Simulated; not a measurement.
# S8Sc4Mn2, PBE: a self-consistent calculation at fixed positions

Program: an electronic-structure code (development build), plane waves with its own PAW datasets. The cell matches entry 1532031 of the Crystallography Open Database, at 0.988 times its volume per atom.

## Input

Lengths are in Å, energies in eV and positions fractional. Keys for the starting density, mixing and convergence are left out.

```yaml
crystal:
  lattice:
    - [0.0, 5.282037, 5.282037]
    - [5.282037, 0.0, 5.282037]
    - [5.282037, 5.282037, 0.0]
  atoms:
    - { symbol: S, position: [0.25737, 0.25737, 0.25737] }
    - { symbol: S, position: [0.27211, 0.74263, 0.74263] }
    - { symbol: S, position: [0.25737, 0.25737, 0.72789] }
    - { symbol: S, position: [0.74263, 0.27211, 0.74263] }
    - { symbol: S, position: [0.72789, 0.25737, 0.25737] }
    - { symbol: S, position: [0.74263, 0.74263, 0.74263] }
    - { symbol: S, position: [0.25737, 0.72789, 0.25737] }
    - { symbol: S, position: [0.74263, 0.74263, 0.27211] }
    - { symbol: Sc, position: [0.5, 0.5, 0.5] }
    - { symbol: Sc, position: [0.0, 0.5, 0.5] }
    - { symbol: Sc, position: [0.5, 0.5, 0.0] }
    - { symbol: Sc, position: [0.5, 0.0, 0.5] }
    - { symbol: Mn, position: [0.125, 0.125, 0.125] }
    - { symbol: Mn, position: [0.875, 0.875, 0.875] }
kpoints:
  mp_grid: { grid: [3, 3, 3], shift: [0.0, 0.0, 0.0] }
magnetization:
  spin_polarized: false
scf:
  occupations: { method: fermi_dirac }
  lower_state_search: "off"
hamiltonian:
  pseudopotentials: { kind: paw }
  xc: pbe
basis:
  ecutwfc: 420
```

## Result

- Free energy: -23573.7465 eV per cell, -1683.8390 eV per atom (its zero depends on the PAW datasets)
- Energy extrapolated to zero smearing: -23573.3999 eV per cell
- Valence electrons: 122
- k-points at the start of the run: 4
- Spin: not polarised

Electrons near each atom are the smooth valence density's integral over a sphere (radii in Å: S 1.32, Sc 1.40, Mn 1.40). The spheres may overlap, only waves up to 11 Å⁻¹ are summed, and the values aren't ionic charges.

| Atom | Electrons |
|---|---|
| S 1 | 5.42 |
| S 2 | 5.42 |
| S 3 | 5.42 |
| S 4 | 5.42 |
| S 5 | 5.42 |
| S 6 | 5.42 |
| S 7 | 5.42 |
| S 8 | 5.42 |
| Sc 9 | 9.62 |
| Sc 10 | 9.62 |
| Sc 11 | 9.62 |
| Sc 12 | 9.62 |
| Mn 13 | 14.18 |
| Mn 14 | 14.18 |

Long-wave Fourier components of the smooth valence density, as its integral over the cell times exp(-iG·r), in electrons:

| h k l | d, Å | Re | Im |
|---|---|---|---|
| 0 0 1 | 6.099 | -2.23 | 0.00 |
| 0 1 0 | 6.099 | -2.23 | 0.00 |
| 1 0 0 | 6.099 | -2.23 | 0.00 |
| 1 1 1 | 6.099 | 2.23 | 0.00 |
| 1 2 1 | 3.735 | -23.3 | 0.00 |
| 2 1 1 | 3.735 | -23.3 | 0.00 |
| 0 1 -1 | 3.735 | 23.3 | 0.00 |
| 1 0 -1 | 3.735 | 23.3 | 0.00 |
| 1 1 2 | 3.735 | -23.3 | 0.00 |
| 1 -1 0 | 3.735 | 23.3 | 0.00 |
| 0 1 2 | 3.185 | -27.8 | 0.00 |
| 0 2 1 | 3.185 | -27.8 | 0.00 |
| 1 0 2 | 3.185 | -27.8 | 0.00 |
| 1 1 -1 | 3.185 | 27.8 | 0.00 |

This state isn't known to be the ground state.
